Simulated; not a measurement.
# Ba2ZnN2, a composed functional: a self-consistent calculation at fixed positions

Program: an electronic-structure code (development build), plane waves with its own PAW datasets. The cell is strained, with displaced atoms. It was generated, and needn't be a real material.

## Input

Lengths are in Å, energies in eV and positions fractional. Keys for the starting density, mixing and convergence are left out.

```yaml
crystal:
  lattice:
    - [0.143321, 4.324991, -0.041065]
    - [4.238048, 0.143321, -0.052499]
    - [2.27322, 2.298716, -6.639802]
  atoms:
    - { symbol: Ba, position: [0.375236, 0.311168, 0.319418] }
    - { symbol: Ba, position: [0.692349, 0.641598, 0.697888] }
    - { symbol: Zn, position: [0.034763, 0.025776, 0.98881] }
    - { symbol: "N", position: [0.127729, 0.132369, 0.739522] }
    - { symbol: "N", position: [0.900112, 0.862694, 0.292845] }
kpoints:
  mp_grid: { grid: [3, 3, 2], shift: [0, 0, 0] }
magnetization:
  spin_polarized: false
scf:
  occupations: { method: gaussian, width: 0.0122 }
hamiltonian:
  pseudopotentials: { kind: paw }
  xc: { exchange: pbesol, correlation: pbesol, exx: { coeff: 0.175 } }
basis:
  ecutwfc: 420
```

## Result

The hybrid ran on the mesh above. Its free energy and density were then corrected to a 5×5×3 mesh, by adding the change that a PBEsol run showed between the two meshes.

- Free energy: -15813.9564 eV per cell, -3162.7913 eV per atom (its zero depends on the PAW datasets)
- Valence electrons: 42
- k-points at the start of the run: 10
- Spin: not polarised

Electrons near each atom are the smooth valence density's integral over a sphere (radii in Å: Ba 1.40, Zn 1.40, N 1.02). The spheres may overlap, only waves up to 11 Å⁻¹ are summed, and the values aren't ionic charges.

| Atom | Electrons |
|---|---|
| Ba 1 | 7.36 |
| Ba 2 | 7.37 |
| Zn 3 | 12.17 |
| N 4 | 4.85 |
| N 5 | 4.61 |

Long-wave Fourier components of the smooth valence density, as its integral over the cell times exp(-iG·r), in electrons:

| h k l | d, Å | Re | Im |
|---|---|---|---|
| 0 0 1 | 6.591 | 3.52 | 1.20 |
| 1 0 1 | 4.125 | 8.08 | -0.67 |
| 1 0 0 | 4.081 | 10.3 | -1.44 |
| 0 1 1 | 4.056 | 8.60 | -1.96 |
| 0 1 0 | 4.000 | 9.93 | -2.24 |
| 0 0 2 | 3.295 | -4.42 | 3.41 |
| 1 1 1 | 3.127 | 22.5 | -4.73 |
| 1 0 2 | 3.108 | 8.84 | -0.97 |
| 0 1 2 | 3.084 | 9.31 | 1.26 |
| 1 0 -1 | 3.052 | 9.49 | -3.59 |
| 0 1 -1 | 3.011 | 8.98 | -1.28 |
| 1 -1 0 | 2.926 | 21.0 | -3.42 |
| 1 1 2 | 2.860 | 3.86 | -0.93 |
| 1 1 0 | 2.792 | 4.80 | -2.86 |

This state isn't known to be the ground state.
